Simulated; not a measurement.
# Ag2S6Ta2, r2SCAN: a self-consistent calculation at fixed positions

Program: an electronic-structure code (development build), plane waves with its own PAW datasets. The cell is strained, with displaced atoms. It was generated, and needn't be a real material.

## Input

Lengths are in Å, energies in eV and positions fractional. Keys for the starting density, mixing and convergence are left out.

```yaml
crystal:
  lattice:
    - [3.4139, 0.007442, 0.010948]
    - [1.69145, -7.024172, -0.020064]
    - [-0.025131, -0.028146, -7.812322]
  atoms:
    - { symbol: Ag, position: [0.071404, 0.003171, 0.759143] }
    - { symbol: Ag, position: [0.016331, 0.995322, 0.269215] }
    - { symbol: S, position: [0.885688, 0.190902, 0.026988] }
    - { symbol: S, position: [0.061602, 0.796337, 0.515894] }
    - { symbol: S, position: [0.735855, 0.612656, 0.826398] }
    - { symbol: S, position: [0.29928, 0.375348, 0.355954] }
    - { symbol: Ta, position: [0.242394, 0.490644, 0.016209] }
    - { symbol: Ta, position: [0.749756, 0.55221, 0.501844] }
    - { symbol: S, position: [0.634971, 0.660978, 0.203177] }
    - { symbol: S, position: [0.315495, 0.323367, 0.693364] }
kpoints:
  mp_grid: { grid: [5, 3, 3], shift: [0.5, 0.5, 0.5] }
magnetization:
  spin_polarized: false
scf:
  occupations: { method: fermi_dirac }
  lower_state_search: "off"
hamiltonian:
  pseudopotentials: { kind: paw }
  xc: r2scan
basis:
  ecutwfc: 500
```

## Result

- Free energy: -40537.4288 eV per cell, -4053.7429 eV per atom (its zero depends on the PAW datasets)
- Energy extrapolated to zero smearing: -40537.4246 eV per cell
- Valence electrons: 100
- k-points at the start of the run: 23
- Spin: not polarised

Electrons near each atom are the smooth valence density's integral over a sphere (radii in Å: Ag 1.40, S 1.32, Ta 1.40). The spheres may overlap, only waves up to 11 Å⁻¹ are summed, and the values aren't ionic charges.

| Atom | Electrons |
|---|---|
| Ag 1 | 18.01 |
| Ag 2 | 18.11 |
| S 3 | 5.41 |
| S 4 | 5.69 |
| S 5 | 5.61 |
| S 6 | 5.55 |
| Ta 7 | 11.13 |
| Ta 8 | 11.43 |
| S 9 | 5.54 |
| S 10 | 5.29 |

Long-wave Fourier components of the smooth valence density, as its integral over the cell times exp(-iG·r), in electrons:

| h k l | d, Å | Re | Im |
|---|---|---|---|
| 0 0 1 | 7.812 | -2.33 | -0.88 |
| 0 1 0 | 7.028 | 3.94 | 2.66 |
| 0 1 1 | 5.244 | 1.22 | -5.81 |
| 0 1 -1 | 5.206 | -2.65 | -7.25 |
| 0 0 2 | 3.906 | -14.2 | 3.54 |
| 0 2 0 | 3.514 | 33.4 | -4.26 |
| 0 1 2 | 3.425 | -35.3 | 4.87 |
| 0 1 -2 | 3.404 | -34.5 | -2.30 |
| 1 0 0 | 3.321 | 26.7 | -6.64 |
| 1 1 0 | 3.314 | 21.0 | -6.15 |
| 0 2 1 | 3.213 | 2.32 | -3.74 |
| 0 2 -1 | 3.196 | 0.16 | -2.72 |
| 1 0 -1 | 3.065 | -4.61 | -6.23 |
| 1 1 -1 | 3.056 | -2.98 | 8.00 |

This state isn't known to be the ground state.
